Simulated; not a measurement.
# IrV, PBE: a self-consistent calculation at fixed positions

Program: an electronic-structure code (development build), plane waves with its own PAW datasets. The cell is a known structure type with other elements put in, then strained and with its atoms displaced. It was generated, and needn't be a real material.

## Input

Lengths are in Å, energies in eV and positions fractional. Keys for the starting density, mixing and convergence are left out.

```yaml
crystal:
  lattice:
    - [2.714064, 0.002072, -0.008274]
    - [0.002072, 2.73876, 0.007397]
    - [-0.011064, 0.009891, 3.662237]
  atoms:
    - { symbol: Ir, position: [0.470891, 0.519111, 0.481629], spin: 1, spin_axis: [0.42954, 0.72171, 0.5428] }
    - { symbol: V, position: [0.990232, 0.010901, 0.99131], spin: 2, spin_axis: [-0.64947, -0.50404, -0.56933] }
kpoints:
  mp_grid: { grid: [7, 7, 5], shift: [0.5, 0.0, 0.0] }
magnetization:
  noncollinear: true
  spin_orbit: false
scf:
  occupations: { method: gaussian, width: 0.2946 }
hamiltonian:
  pseudopotentials: { kind: paw }
  xc: pbe
basis:
  ecutwfc: 420
```

## Result

- Free energy: -14848.7458 eV per cell, -7424.3729 eV per atom (its zero depends on the PAW datasets)
- Energy extrapolated to zero smearing: -14848.6980 eV per cell
- Valence electrons: 30
- k-points at the start of the run: 123
- Spin: spinor wavefunctions, with every site's spin moment under 0.01 μB

Electrons near each atom are the smooth valence density's integral over a sphere (radii in Å: Ir 1.40, V 1.40). The spheres may overlap, only waves up to 11 Å⁻¹ are summed, and the values aren't ionic charges.

| Atom | Electrons |
|---|---|
| Ir 1 | 16.27 |
| V 2 | 12.58 |

Long-wave Fourier components of the smooth valence density, as its integral over the cell times exp(-iG·r), in electrons:

| h k l | d, Å | Re | Im |
|---|---|---|---|
| 0 0 1 | 3.662 | -2.18 | -0.84 |
| 0 1 0 | 2.739 | -1.23 | 0.56 |
| 1 0 0 | 2.714 | -1.10 | -1.17 |
| 0 1 1 | 2.199 | 12.9 | -0.12 |
| 0 1 -1 | 2.188 | 12.6 | -2.30 |
| 1 0 -1 | 2.187 | 12.8 | 0.48 |
| 1 0 1 | 2.174 | 12.4 | 2.63 |
| 1 1 0 | 1.929 | 10.7 | 0.29 |
| 1 -1 0 | 1.926 | 10.4 | 2.27 |
| 0 0 2 | 1.831 | 9.61 | 1.63 |
| 1 -1 -1 | 1.711 | 0.58 | -0.41 |
| 1 1 -1 | 1.707 | 0.53 | -0.07 |
| 1 1 1 | 1.706 | 0.59 | -0.50 |
| 1 -1 1 | 1.699 | 0.81 | -0.79 |

This state isn't known to be the ground state.
